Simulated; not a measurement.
# SnCoS4Cu2, PBE: a self-consistent calculation at fixed positions

Program: an electronic-structure code (development build), plane waves with its own PAW datasets. The cell is strained, with displaced atoms. It was generated, and needn't be a real material.

## Input

Lengths are in Å, energies in eV and positions fractional. Keys for the starting density, mixing and convergence are left out.

```yaml
crystal:
  lattice:
    - [-0.04373, 5.450655, -0.077003]
    - [5.292622, -0.04373, 0.010476]
    - [2.613971, 2.78045, -5.210125]
  atoms:
    - { symbol: Sn, position: [0.567275, 0.490558, 0.914444] }
    - { symbol: Co, position: [0.012911, 0.957908, 0.974208] }
    - { symbol: S, position: [0.413506, 0.356388, 0.728936] }
    - { symbol: S, position: [0.583288, 0.040574, 0.306734] }
    - { symbol: S, position: [0.912508, 0.871925, 0.714492] }
    - { symbol: S, position: [0.055219, 0.627854, 0.282227] }
    - { symbol: Cu, position: [0.795529, 0.270948, 0.455673] }
    - { symbol: Cu, position: [0.222016, 0.742367, 0.547076] }
kpoints:
  mp_grid: { grid: [4, 4, 4], shift: [0.0, 0.0, 0.5] }
magnetization:
  spin_polarized: false
scf:
  occupations: { method: fermi_dirac }
  lower_state_search: "off"
hamiltonian:
  pseudopotentials: { kind: paw }
  xc: pbe
basis:
  ecutwfc: 420
```

## Result

- Free energy: -28006.0520 eV per cell, -3500.7565 eV per atom (its zero depends on the PAW datasets)
- Energy extrapolated to zero smearing: -28005.9241 eV per cell
- Valence electrons: 93
- k-points at the start of the run: 32
- Spin: not polarised

Electrons near each atom are the smooth valence density's integral over a sphere (radii in Å: Sn 1.40, Co 1.39, S 1.32, Cu 1.40). The spheres may overlap, only waves up to 11 Å⁻¹ are summed, and the values aren't ionic charges.

| Atom | Electrons |
|---|---|
| Sn 1 | 12.68 |
| Co 2 | 16.68 |
| S 3 | 5.77 |
| S 4 | 5.50 |
| S 5 | 6.10 |
| S 6 | 5.75 |
| Cu 7 | 19.18 |
| Cu 8 | 19.50 |

Long-wave Fourier components of the smooth valence density, as its integral over the cell times exp(-iG·r), in electrons:

| h k l | d, Å | Re | Im |
|---|---|---|---|
| 0 0 1 | 5.175 | -12.4 | 8.54 |
| 1 0 1 | 4.880 | 6.73 | -1.43 |
| 1 0 0 | 4.765 | 13.0 | 3.52 |
| 0 1 0 | 4.719 | 2.04 | 5.13 |
| 0 1 1 | 4.705 | -0.80 | -0.73 |
| 1 -1 0 | 3.827 | -9.73 | -11.6 |
| 1 1 1 | 3.766 | -9.54 | 12.0 |
| 1 -1 1 | 3.111 | 51.8 | 7.99 |
| 1 1 2 | 3.071 | 46.8 | -2.56 |
| 1 -1 -1 | 3.044 | 41.3 | -22.8 |
| 1 1 0 | 3.020 | 45.4 | 6.25 |
| 1 0 2 | 2.954 | -4.50 | -2.10 |
| 0 1 -1 | 2.895 | 13.9 | 4.69 |
| 0 1 2 | 2.885 | 20.0 | -1.40 |

This state isn't known to be the ground state.
